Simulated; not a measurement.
# S6Cu10, PBE: a self-consistent calculation at fixed positions

Program: an electronic-structure code (development build), plane waves with its own PAW datasets. The cell is a known structure type with other elements put in, then strained and with its atoms displaced. It was generated, and needn't be a real material.

## Input

Lengths are in Å, energies in eV and positions fractional. Keys for the starting density, mixing and convergence are left out.

```yaml
crystal:
  lattice:
    - [-3.585351, 3.572283, 5.108573]
    - [3.591149, -3.553157, 5.099143]
    - [3.581393, 3.549199, -5.095041]
  atoms:
    - { symbol: S, position: [0.845864, 0.339273, 0.166183] }
    - { symbol: S, position: [0.332884, 0.135044, 0.472397] }
    - { symbol: S, position: [0.157959, 0.65084, 0.822604] }
    - { symbol: S, position: [0.64874, 0.824089, 0.48748] }
    - { symbol: S, position: [0.258493, 0.247741, 0.016855] }
    - { symbol: S, position: [0.730891, 0.752114, 0.989534] }
    - { symbol: Cu, position: [0.790643, 0.284491, 0.795102] }
    - { symbol: Cu, position: [0.291543, 0.490179, 0.500219] }
    - { symbol: Cu, position: [0.519655, 0.021643, 0.220679] }
    - { symbol: Cu, position: [0.013911, 0.806479, 0.501615] }
    - { symbol: Cu, position: [0.696738, 0.48149, 0.507275] }
    - { symbol: Cu, position: [0.186872, 0.699585, 0.20575] }
    - { symbol: Cu, position: [0.992697, 0.199898, 0.499518] }
    - { symbol: Cu, position: [0.504459, 0.979829, 0.793867] }
    - { symbol: Cu, position: [0.998599, 0.007981, 0.00054] }
    - { symbol: Cu, position: [0.483573, 0.508052, 0.981605] }
kpoints:
  mp_grid: { grid: [3, 3, 4], shift: [0.5, 0.5, 0.5] }
magnetization:
  spin_polarized: false
scf:
  occupations: { method: fermi_dirac }
  lower_state_search: "off"
hamiltonian:
  pseudopotentials: { kind: paw }
  xc: pbe
basis:
  ecutwfc: 420
```

## Result

- Free energy: -71660.4644 eV per cell, -4478.7790 eV per atom (its zero depends on the PAW datasets)
- Energy extrapolated to zero smearing: -71660.3130 eV per cell
- Valence electrons: 226
- k-points at the start of the run: 18
- Spin: not polarised

Electrons near each atom are the smooth valence density's integral over a sphere (radii in Å: S 1.32, Cu 1.40). The spheres may overlap, only waves up to 11 Å⁻¹ are summed, and the values aren't ionic charges.

| Atom | Electrons |
|---|---|
| S 1 | 5.27 |
| S 2 | 5.27 |
| S 3 | 5.25 |
| S 4 | 5.23 |
| S 5 | 5.13 |
| S 6 | 5.14 |
| Cu 7 | 18.29 |
| Cu 8 | 18.21 |
| Cu 9 | 18.19 |
| Cu 10 | 18.11 |
| Cu 11 | 18.14 |
| Cu 12 | 18.19 |
| Cu 13 | 18.16 |
| Cu 14 | 18.17 |
| Cu 15 | 18.28 |
| Cu 16 | 18.24 |

Long-wave Fourier components of the smooth valence density, as its integral over the cell times exp(-iG·r), in electrons:

| h k l | d, Å | Re | Im |
|---|---|---|---|
| 0 1 0 | 5.872 | 2.24 | -3.44 |
| 1 0 -1 | 5.865 | 2.44 | 4.35 |
| 1 0 0 | 5.851 | 0.33 | 0.30 |
| 0 1 -1 | 5.830 | 1.55 | 4.82 |
| 1 1 -1 | 5.104 | -5.63 | -3.88 |
| 1 -1 0 | 5.056 | -12.5 | 5.30 |
| 0 0 1 | 5.051 | -12.7 | 1.28 |
| 1 1 0 | 3.596 | 37.6 | 5.08 |
| 2 0 -1 | 3.595 | 35.7 | 5.76 |
| 0 2 -1 | 3.589 | 36.8 | -10.7 |
| 1 -1 -1 | 3.586 | 3.60 | 2.82 |
| 1 1 -2 | 3.584 | 38.4 | -5.68 |
| 1 -1 1 | 3.561 | -4.53 | 6.51 |
| 1 2 -1 | 3.075 | -7.81 | -1.50 |

This state isn't known to be the ground state.
